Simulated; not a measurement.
# Zr2W4, PBE: a self-consistent calculation at fixed positions

Program: an electronic-structure code (development build), plane waves with its own PAW datasets. The cell matches entry 1539740 of the Crystallography Open Database, at 1.032 times its volume per atom.

## Input

Lengths are in Å, energies in eV and positions fractional. Keys for the starting density, mixing and convergence are left out.

```yaml
crystal:
  lattice:
    - [0.0, 3.848168, 3.848168]
    - [3.848168, 0.0, 3.848168]
    - [3.848168, 3.848168, 0.0]
  atoms:
    - { symbol: Zr, position: [0.0, 0.0, 0.0] }
    - { symbol: Zr, position: [0.25, 0.25, 0.25] }
    - { symbol: W, position: [0.625, 0.625, 0.625] }
    - { symbol: W, position: [0.125, 0.625, 0.625] }
    - { symbol: W, position: [0.625, 0.625, 0.125] }
    - { symbol: W, position: [0.625, 0.125, 0.625] }
kpoints:
  mp_grid: { grid: [4, 4, 4], shift: [0.0, 0.0, 0.0] }
magnetization:
  spin_polarized: false
scf:
  occupations: { method: fermi_dirac }
  lower_state_search: "off"
hamiltonian:
  pseudopotentials: { kind: paw }
  xc: pbe
basis:
  ecutwfc: 420
```

## Result

- Free energy: -49907.9371 eV per cell, -8317.9895 eV per atom (its zero depends on the PAW datasets)
- Energy extrapolated to zero smearing: -49907.9090 eV per cell
- Valence electrons: 80
- k-points at the start of the run: 8
- Spin: not polarised

Electrons near each atom are the smooth valence density's integral over a sphere (radii in Å: Zr 1.40, W 1.40). The spheres may overlap, only waves up to 11 Å⁻¹ are summed, and the values aren't ionic charges.

| Atom | Electrons |
|---|---|
| Zr 1 | 9.95 |
| Zr 2 | 9.95 |
| W 3 | 12.58 |
| W 4 | 12.58 |
| W 5 | 12.58 |
| W 6 | 12.58 |

Long-wave Fourier components of the smooth valence density, as its integral over the cell times exp(-iG·r), in electrons:

| h k l | d, Å | Re | Im |
|---|---|---|---|
| 0 0 1 | 4.444 | -6.07 | 6.07 |
| 0 1 0 | 4.444 | -6.07 | 6.07 |
| 1 0 0 | 4.444 | -6.07 | 6.07 |
| 1 1 1 | 4.444 | -6.07 | -6.07 |
| 0 1 -1 | 2.721 | 10.4 | 0.00 |
| 1 0 -1 | 2.721 | 10.4 | 0.00 |
| 1 1 2 | 2.721 | 10.4 | 0.00 |
| 1 2 1 | 2.721 | 10.4 | 0.00 |
| 1 -1 0 | 2.721 | 10.4 | 0.00 |
| 2 1 1 | 2.721 | 10.4 | 0.00 |
| 0 1 2 | 2.321 | 11.3 | 11.3 |
| 0 2 1 | 2.321 | 11.3 | 11.3 |
| 1 0 2 | 2.321 | 11.3 | 11.3 |
| 1 1 -1 | 2.321 | 11.3 | -11.3 |

This state isn't known to be the ground state.
